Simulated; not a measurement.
# Al2Rh4Tl4, r2SCAN: a self-consistent calculation at fixed positions

Program: an electronic-structure code (development build), plane waves with its own PAW datasets. The cell is a known structure type with other elements put in, then strained and with its atoms displaced. It was generated, and needn't be a real material.

## Input

Lengths are in Å, energies in eV and positions fractional. Keys for the starting density, mixing and convergence are left out.

```yaml
crystal:
  lattice:
    - [6.882389, 0.053971, -0.034179]
    - [0.053971, 7.010629, -0.008074]
    - [-0.021351, -0.005044, 4.275455]
  atoms:
    - { symbol: Al, position: [0.962361, 0.990365, 0.997328] }
    - { symbol: Al, position: [0.48129, 0.538603, 0.028486] }
    - { symbol: Rh, position: [0.360613, 0.863535, 0.019173] }
    - { symbol: Rh, position: [0.090975, 0.355561, 0.043228] }
    - { symbol: Rh, position: [0.617461, 0.142234, 0.004293] }
    - { symbol: Rh, position: [0.863204, 0.604318, 0.991866] }
    - { symbol: Tl, position: [0.16936, 0.688606, 0.467518] }
    - { symbol: Tl, position: [0.32375, 0.18165, 0.523002] }
    - { symbol: Tl, position: [0.801846, 0.317137, 0.516868] }
    - { symbol: Tl, position: [0.684082, 0.814039, 0.544022] }
kpoints:
  mp_grid: { grid: [3, 3, 4], shift: [0.0, 0.5, 0.5] }
magnetization:
  spin_polarized: false
scf:
  occupations: { method: cold, width: 0.0241 }
  lower_state_search: "off"
hamiltonian:
  pseudopotentials: { kind: paw }
  xc: r2scan
basis:
  ecutwfc: 500
```

## Result

- Free energy: -72575.2449 eV per cell, -7257.5245 eV per atom (its zero depends on the PAW datasets)
- Energy extrapolated to zero smearing: -72575.2454 eV per cell
- Valence electrons: 126
- k-points at the start of the run: 18
- Spin: not polarised

Electrons near each atom are the smooth valence density's integral over a sphere (radii in Å: Al 1.40, Rh 1.40, Tl 1.40). The spheres may overlap, only waves up to 11 Å⁻¹ are summed, and the values aren't ionic charges.

| Atom | Electrons |
|---|---|
| Al 1 | 1.88 |
| Al 2 | 1.95 |
| Rh 3 | 16.26 |
| Rh 4 | 16.26 |
| Rh 5 | 16.21 |
| Rh 6 | 16.34 |
| Tl 7 | 11.32 |
| Tl 8 | 11.28 |
| Tl 9 | 11.34 |
| Tl 10 | 11.32 |

Long-wave Fourier components of the smooth valence density, as its integral over the cell times exp(-iG·r), in electrons:

| h k l | d, Å | Re | Im |
|---|---|---|---|
| 0 1 0 | 7.010 | -1.64 | -2.18 |
| 1 0 0 | 6.881 | 1.20 | 3.19 |
| 1 1 0 | 4.949 | -27.5 | -5.97 |
| 1 -1 0 | 4.873 | -34.0 | -4.27 |
| 0 0 1 | 4.275 | 19.4 | -2.14 |
| 0 1 -1 | 3.654 | -0.66 | -3.97 |
| 1 0 -1 | 3.648 | 7.87 | 4.25 |
| 0 1 1 | 3.646 | -2.16 | 0.41 |
| 1 0 1 | 3.615 | -5.18 | -1.70 |
| 0 2 0 | 3.505 | -24.8 | -0.02 |
| 2 0 0 | 3.441 | -17.2 | -0.11 |
| 1 1 -1 | 3.249 | -12.8 | -4.96 |
| 1 -1 -1 | 3.223 | -20.7 | -4.50 |
| 1 1 1 | 3.221 | -13.4 | -7.92 |

This state isn't known to be the ground state.
